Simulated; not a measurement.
# Se4In4, PBE: a self-consistent calculation at fixed positions

Program: an electronic-structure code (development build), plane waves with its own PAW datasets. The cell is strained, with displaced atoms. It was generated, and needn't be a real material.

## Input

Lengths are in Å, energies in eV and positions fractional. Keys for the starting density, mixing and convergence are left out.

```yaml
crystal:
  lattice:
    - [6.029903, 3.481275, -0.021191]
    - [-2.003406, 3.469911, 0.004118]
    - [1.983267, 1.155042, 8.325948]
  atoms:
    - { symbol: Se, position: [0.378974, 0.982959, 0.814715] }
    - { symbol: Se, position: [0.856866, 0.537929, 0.846576] }
    - { symbol: Se, position: [0.177555, 0.027595, 0.465022] }
    - { symbol: Se, position: [0.690336, 0.537947, 0.451403] }
    - { symbol: In, position: [0.978762, 0.975722, 0.005705] }
    - { symbol: In, position: [0.497749, 0.523001, 0.01568] }
    - { symbol: In, position: [0.370714, 0.507057, 0.329984] }
    - { symbol: In, position: [0.847767, 0.067571, 0.359347] }
kpoints:
  mp_grid: { grid: [3, 5, 2], shift: [0.0, 0.0, 0.0] }
magnetization:
  spin_polarized: false
scf:
  occupations: { method: fermi_dirac }
  lower_state_search: "off"
hamiltonian:
  pseudopotentials: { kind: paw }
  xc: pbe
basis:
  ecutwfc: 420
```

## Result

- Free energy: -44269.3751 eV per cell, -5533.6719 eV per atom (its zero depends on the PAW datasets)
- Energy extrapolated to zero smearing: -44269.3680 eV per cell
- Valence electrons: 116
- k-points at the start of the run: 16
- Spin: not polarised

Electrons near each atom are the smooth valence density's integral over a sphere (radii in Å: Se 1.40, In 1.40). The spheres may overlap, only waves up to 11 Å⁻¹ are summed, and the values aren't ionic charges.

| Atom | Electrons |
|---|---|
| Se 1 | 14.84 |
| Se 2 | 15.04 |
| Se 3 | 15.09 |
| Se 4 | 15.35 |
| In 5 | 11.42 |
| In 6 | 11.48 |
| In 7 | 11.62 |
| In 8 | 11.78 |

Long-wave Fourier components of the smooth valence density, as its integral over the cell times exp(-iG·r), in electrons:

| h k l | d, Å | Re | Im |
|---|---|---|---|
| 0 0 1 | 8.333 | -3.99 | -2.60 |
| 1 0 0 | 6.718 | -1.78 | 4.19 |
| 1 0 1 | 6.067 | 0.48 | 2.15 |
| 1 0 -1 | 4.665 | -1.54 | 1.45 |
| 0 0 2 | 4.166 | 20.4 | 48.9 |
| 1 0 2 | 4.049 | 0.74 | 6.55 |
| 0 1 0 | 4.007 | -0.40 | 4.50 |
| 0 1 1 | 3.614 | -8.54 | 10.4 |
| 0 1 -1 | 3.608 | 2.24 | 1.77 |
| 2 0 1 | 3.445 | 21.4 | 25.6 |
| 1 -1 0 | 3.442 | 23.4 | -21.5 |
| 1 1 0 | 3.440 | 17.7 | -28.1 |
| 2 0 0 | 3.359 | -4.82 | 24.4 |
| 1 1 1 | 3.345 | 12.0 | -17.3 |

This state isn't known to be the ground state.
